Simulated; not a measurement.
# PBa3O8, a composed functional: a self-consistent calculation at fixed positions

Program: an electronic-structure code (development build), plane waves with its own PAW datasets. The cell is a crystal's, with a point defect. It was generated, and needn't be a real material.

## Input

Lengths are in Å, energies in eV and positions fractional. Keys for the starting density, mixing and convergence are left out.

```yaml
crystal:
  lattice:
    - [5.659382, -0.075629, -0.133002]
    - [-2.895188, 4.927443, 0.225648]
    - [-3.017663, 1.897244, 7.116192]
  atoms:
    - { symbol: P, position: [0.569491, 0.414893, 0.771854] }
    - { symbol: Ba, position: [0.010911, 0.999921, 0.997126] }
    - { symbol: Ba, position: [0.205762, 0.795532, 0.626051] }
    - { symbol: Ba, position: [0.784648, 0.189243, 0.388796] }
    - { symbol: O, position: [0.322723, 0.681315, 0.001229] }
    - { symbol: O, position: [0.688675, 0.329941, 0.002926] }
    - { symbol: O, position: [0.297653, 0.722483, 0.308019] }
    - { symbol: O, position: [0.288075, 0.254074, 0.297056] }
    - { symbol: O, position: [0.725099, 0.711336, 0.290057] }
    - { symbol: O, position: [0.742228, 0.280064, 0.718611] }
    - { symbol: O, position: [0.264828, 0.293098, 0.6952] }
    - { symbol: O, position: [0.73818, 0.733447, 0.697178] }
kpoints:
  mp_grid: { grid: [4, 4, 3], shift: [0.5, 0.5, 0.0] }
magnetization:
  spin_polarized: false
scf:
  occupations: { method: cold, width: 0.018 }
  lower_state_search: "off"
hamiltonian:
  pseudopotentials: { kind: paw }
  xc: { exchange: { pbe: 0.2, b88: 0.8 }, correlation: lyp }
basis:
  ecutwfc: 420
```

## Result

- Free energy: -23202.3603 eV per cell, -1933.5300 eV per atom (its zero depends on the PAW datasets)
- Energy extrapolated to zero smearing: -23202.3604 eV per cell
- Valence electrons: 83
- k-points at the start of the run: 24
- Spin: not polarised

Electrons near each atom are the smooth valence density's integral over a sphere (radii in Å: P 1.39, Ba 1.40, O 0.95). The spheres may overlap, only waves up to 11 Å⁻¹ are summed, and the values aren't ionic charges.

| Atom | Electrons |
|---|---|
| P 1 | 9.10 |
| Ba 2 | 7.37 |
| Ba 3 | 7.38 |
| Ba 4 | 7.37 |
| O 5 | 5.25 |
| O 6 | 5.75 |
| O 7 | 5.31 |
| O 8 | 5.31 |
| O 9 | 5.27 |
| O 10 | 5.70 |
| O 11 | 5.99 |
| O 12 | 5.93 |

Long-wave Fourier components of the smooth valence density, as its integral over the cell times exp(-iG·r), in electrons:

| h k l | d, Å | Re | Im |
|---|---|---|---|
| 0 0 1 | 6.980 | -1.67 | 4.42 |
| 1 -1 -1 | 4.893 | -4.79 | -2.39 |
| 1 0 0 | 4.709 | -2.87 | 1.65 |
| 0 1 0 | 4.687 | -2.69 | -1.32 |
| 0 1 1 | 4.537 | 3.13 | -3.58 |
| 1 0 -1 | 4.407 | 4.02 | 0.21 |
| 1 -1 0 | 4.351 | 2.03 | -2.20 |
| 1 -1 -2 | 3.733 | -6.12 | 3.39 |
| 1 0 1 | 3.541 | -4.03 | 1.30 |
| 0 0 2 | 3.490 | -11.0 | 0.55 |
| 0 1 -1 | 3.461 | -5.13 | 1.96 |
| 0 1 2 | 3.284 | 8.59 | 1.39 |
| 1 0 -2 | 3.179 | 7.37 | 0.22 |
| 1 -1 1 | 3.087 | 4.28 | -0.87 |

This state isn't known to be the ground state.
